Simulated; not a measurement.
# O5NdBaCo2, PBE: a self-consistent calculation at fixed positions

Program: an electronic-structure code (development build), plane waves with its own PAW datasets. The cell is strained, with displaced atoms. It was generated, and needn't be a real material.

## Input

Lengths are in Å, energies in eV and positions fractional. Keys for the starting density, mixing and convergence are left out.

```yaml
crystal:
  lattice:
    - [3.750137, 0.00716, 0.006913]
    - [0.007105, 3.89992, -0.011556]
    - [0.013147, -0.022147, 7.442236]
  atoms:
    - { symbol: O, position: [0.996192, 0.973989, 0.491066] }
    - { symbol: O, position: [0.524972, 0.963973, 0.203834] }
    - { symbol: O, position: [0.493468, 0.008753, 0.805667] }
    - { symbol: O, position: [0.976002, 0.472919, 0.191515] }
    - { symbol: O, position: [0.021561, 0.45628, 0.799327] }
    - { symbol: Nd, position: [0.499069, 0.481242, 0.019003] }
    - { symbol: Ba, position: [0.506334, 0.498511, 0.492372] }
    - { symbol: Co, position: [0.982515, 0.97296, 0.236549] }
    - { symbol: Co, position: [0.004549, 0.998236, 0.762954] }
kpoints:
  mp_grid: { grid: [5, 5, 3], shift: [0.0, 0.5, 0.5] }
magnetization:
  spin_polarized: false
scf:
  occupations: { method: fermi_dirac }
  lower_state_search: "off"
hamiltonian:
  pseudopotentials: { kind: paw }
  xc: pbe
basis:
  ecutwfc: 420
```

## Result

- Free energy: -26373.4538 eV per cell, -2930.3838 eV per atom (its zero depends on the PAW datasets)
- Energy extrapolated to zero smearing: -26373.1496 eV per cell
- Valence electrons: 88
- k-points at the start of the run: 38
- Spin: not polarised

Electrons near each atom are the smooth valence density's integral over a sphere (radii in Å: O 0.95, Nd 1.40, Ba 1.40, Co 1.39). The spheres may overlap, only waves up to 11 Å⁻¹ are summed, and the values aren't ionic charges.

| Atom | Electrons |
|---|---|
| O 1 | 5.67 |
| O 2 | 5.78 |
| O 3 | 5.68 |
| O 4 | 5.73 |
| O 5 | 5.68 |
| Nd 6 | 11.71 |
| Ba 7 | 7.44 |
| Co 8 | 17.73 |
| Co 9 | 17.45 |

Long-wave Fourier components of the smooth valence density, as the integral over the cell of the density times exp(-iG·r), in electrons:

| h k l | d, Å | Re | Im |
|---|---|---|---|
| 0 0 1 | 7.442 | 8.13 | -2.11 |
| 0 1 0 | 3.900 | 19.2 | 0.91 |
| 1 0 0 | 3.750 | 19.2 | 2.03 |
| 0 0 2 | 3.721 | -24.9 | -0.97 |
| 0 1 -1 | 3.463 | -9.82 | -2.98 |
| 0 1 1 | 3.446 | -2.15 | -0.86 |
| 1 0 1 | 3.354 | -1.70 | 0.98 |
| 1 0 -1 | 3.344 | -9.71 | -1.04 |
| 1 1 0 | 2.708 | 19.4 | 2.34 |
| 0 1 -2 | 2.700 | -28.4 | -3.61 |
| 1 -1 0 | 2.698 | 20.2 | 0.38 |
| 0 1 2 | 2.684 | -26.4 | 1.09 |
| 1 0 2 | 2.646 | -25.2 | -0.52 |
| 1 0 -2 | 2.637 | -27.9 | -1.85 |

This state isn't known to be the ground state. Spin polarisation was switched off, and a magnetic state may lie much lower.
